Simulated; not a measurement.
# P2ZrH2O6, a composed functional: a self-consistent calculation at fixed positions

Program: an electronic-structure code (development build), plane waves with its own PAW datasets. The cell matches entry 1529538 of the Crystallography Open Database, at 1.050 times its volume per atom.

## Input

Lengths are in Å, energies in eV and positions fractional. Keys for the starting density, mixing and convergence are left out.

```yaml
crystal:
  lattice:
    - [5.506035, 0.0, 0.0]
    - [-2.753018, 4.768371, 0.0]
    - [0.0, 0.0, 5.669651]
  atoms:
    - { symbol: P, position: [0.3333, 0.6667, 0.298] }
    - { symbol: P, position: [0.6667, 0.3333, 0.702] }
    - { symbol: Zr, position: [0.0, 0.0, 0.0] }
    - { symbol: H, position: [0.3333, 0.6667, 0.554] }
    - { symbol: H, position: [0.6667, 0.3333, 0.446] }
    - { symbol: O, position: [0.18, 0.82, 0.214] }
    - { symbol: O, position: [0.18, 0.36, 0.214] }
    - { symbol: O, position: [0.64, 0.82, 0.214] }
    - { symbol: O, position: [0.82, 0.18, 0.786] }
    - { symbol: O, position: [0.82, 0.64, 0.786] }
    - { symbol: O, position: [0.36, 0.18, 0.786] }
kpoints:
  mp_grid: { grid: [4, 4, 3], shift: [0.0, 0.0, 0.5] }
magnetization:
  spin_polarized: false
scf:
  occupations: { method: gaussian, width: 0.2389 }
  lower_state_search: "off"
hamiltonian:
  pseudopotentials: { kind: paw }
  xc:
    exchange: { pbe: { weight: 1.0, kappa: 0.655, mu: 0.2021 } }
    correlation: lda
basis:
  ecutwfc: 420
```

## Result

- Free energy: -9230.5604 eV per cell, -839.1419 eV per atom (its zero depends on the PAW datasets)
- Energy extrapolated to zero smearing: -9230.5604 eV per cell
- Valence electrons: 60
- k-points at the start of the run: 17
- Spin: not polarised

Electrons near each atom are the smooth valence density's integral over a sphere (radii in Å: P 1.39, Zr 1.40, H 0.66, O 0.95). The spheres may overlap, only waves up to 11 Å⁻¹ are summed, and the values aren't ionic charges.

| Atom | Electrons |
|---|---|
| P 1 | 8.55 |
| P 2 | 8.55 |
| Zr 3 | 10.10 |
| H 4 | 0.74 |
| H 5 | 0.74 |
| O 6 | 5.93 |
| O 7 | 5.93 |
| O 8 | 5.93 |
| O 9 | 5.93 |
| O 10 | 5.93 |
| O 11 | 5.93 |

Long-wave Fourier components of the smooth valence density, as the integral over the cell of the density times exp(-iG·r), in electrons:

| h k l | d, Å | Re | Im |
|---|---|---|---|
| 0 0 1 | 5.670 | 13.0 | 0.00 |
| 0 1 0 | 4.768 | 6.94 | 0.00 |
| 1 0 0 | 4.768 | 6.94 | 0.00 |
| 1 -1 0 | 4.768 | 6.93 | 0.00 |
| 0 1 1 | 3.649 | 22.1 | 0.00 |
| 0 1 -1 | 3.649 | -4.54 | 0.00 |
| 1 0 1 | 3.649 | -4.54 | 0.00 |
| 1 0 -1 | 3.649 | 22.1 | 0.00 |
| 1 -1 1 | 3.649 | 22.1 | 0.00 |
| 1 -1 -1 | 3.649 | -4.54 | 0.00 |
| 0 0 2 | 2.835 | -19.0 | 0.00 |
| 1 1 0 | 2.753 | 0.94 | 0.00 |
| 1 -2 0 | 2.753 | 0.94 | 0.00 |
| 2 -1 0 | 2.753 | 0.94 | 0.00 |

This state isn't known to be the ground state.
